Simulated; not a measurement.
# Si6, r2SCAN: a self-consistent calculation at fixed positions

Program: an electronic-structure code (development build), plane waves with its own PAW datasets. The cell is a crystal's, with a point defect. It was generated, and needn't be a real material.

## Input

Lengths are in Å, energies in eV and positions fractional. Keys for the starting density, mixing and convergence are left out.

```yaml
crystal:
  lattice:
    - [5.095319, 0.059361, 0.0448]
    - [0.059361, 5.045244, 0.005824]
    - [0.0448, 0.005824, 5.070546]
  atoms:
    - { symbol: Si, position: [0.182705, 0.494543, 0.49073] }
    - { symbol: Si, position: [0.508276, 0.19148, 0.514016] }
    - { symbol: Si, position: [0.806744, 0.489509, 0.491489] }
    - { symbol: Si, position: [0.482933, 0.795207, 0.522558] }
    - { symbol: Si, position: [0.493372, 0.461795, 0.213553] }
    - { symbol: Si, position: [0.518443, 0.504905, 0.81084] }
kpoints:
  mp_grid: { grid: [4, 4, 4], shift: [0.0, 0.5, 0.0] }
magnetization:
  spin_polarized: false
scf:
  occupations: { method: fermi_dirac, width: 0.0815 }
  lower_state_search: "off"
hamiltonian:
  pseudopotentials: { kind: paw }
  xc: r2scan
basis:
  ecutwfc: 500
```

## Result

- Free energy: -3822.2039 eV per cell, -637.0340 eV per atom (its zero depends on the PAW datasets)
- Energy extrapolated to zero smearing: -3822.1703 eV per cell
- Valence electrons: 24
- k-points at the start of the run: 32
- Spin: not polarised

Electrons near each atom are the smooth valence density's integral over a sphere (radii in Å: Si 1.40). The spheres may overlap, only waves up to 11 Å⁻¹ are summed, and the values aren't ionic charges.

| Atom | Electrons |
|---|---|
| Si 1 | 4.46 |
| Si 2 | 4.56 |
| Si 3 | 4.58 |
| Si 4 | 4.42 |
| Si 5 | 4.57 |
| Si 6 | 4.40 |

Long-wave Fourier components of the smooth valence density, as its integral over the cell times exp(-iG·r), in electrons:

| h k l | d, Å | Re | Im |
|---|---|---|---|
| 1 0 0 | 5.094 | -8.32 | 0.12 |
| 0 0 1 | 5.070 | -8.76 | 0.17 |
| 0 1 0 | 5.044 | -8.56 | -0.73 |
| 1 1 0 | 3.627 | 1.31 | 0.08 |
| 1 0 1 | 3.625 | 0.86 | -0.27 |
| 0 1 1 | 3.579 | 0.82 | 0.42 |
| 0 1 -1 | 3.572 | 1.94 | -0.28 |
| 1 0 -1 | 3.562 | 1.32 | 0.46 |
| 1 -1 0 | 3.543 | 0.73 | -0.46 |
| 1 1 1 | 2.969 | 2.36 | 0.06 |
| 1 1 -1 | 2.930 | 1.11 | 0.10 |
| 1 -1 1 | 2.919 | 1.87 | -0.14 |
| 1 -1 -1 | 2.889 | 2.18 | 0.01 |
| 2 0 0 | 2.547 | 1.81 | -0.09 |

This state isn't known to be the ground state.
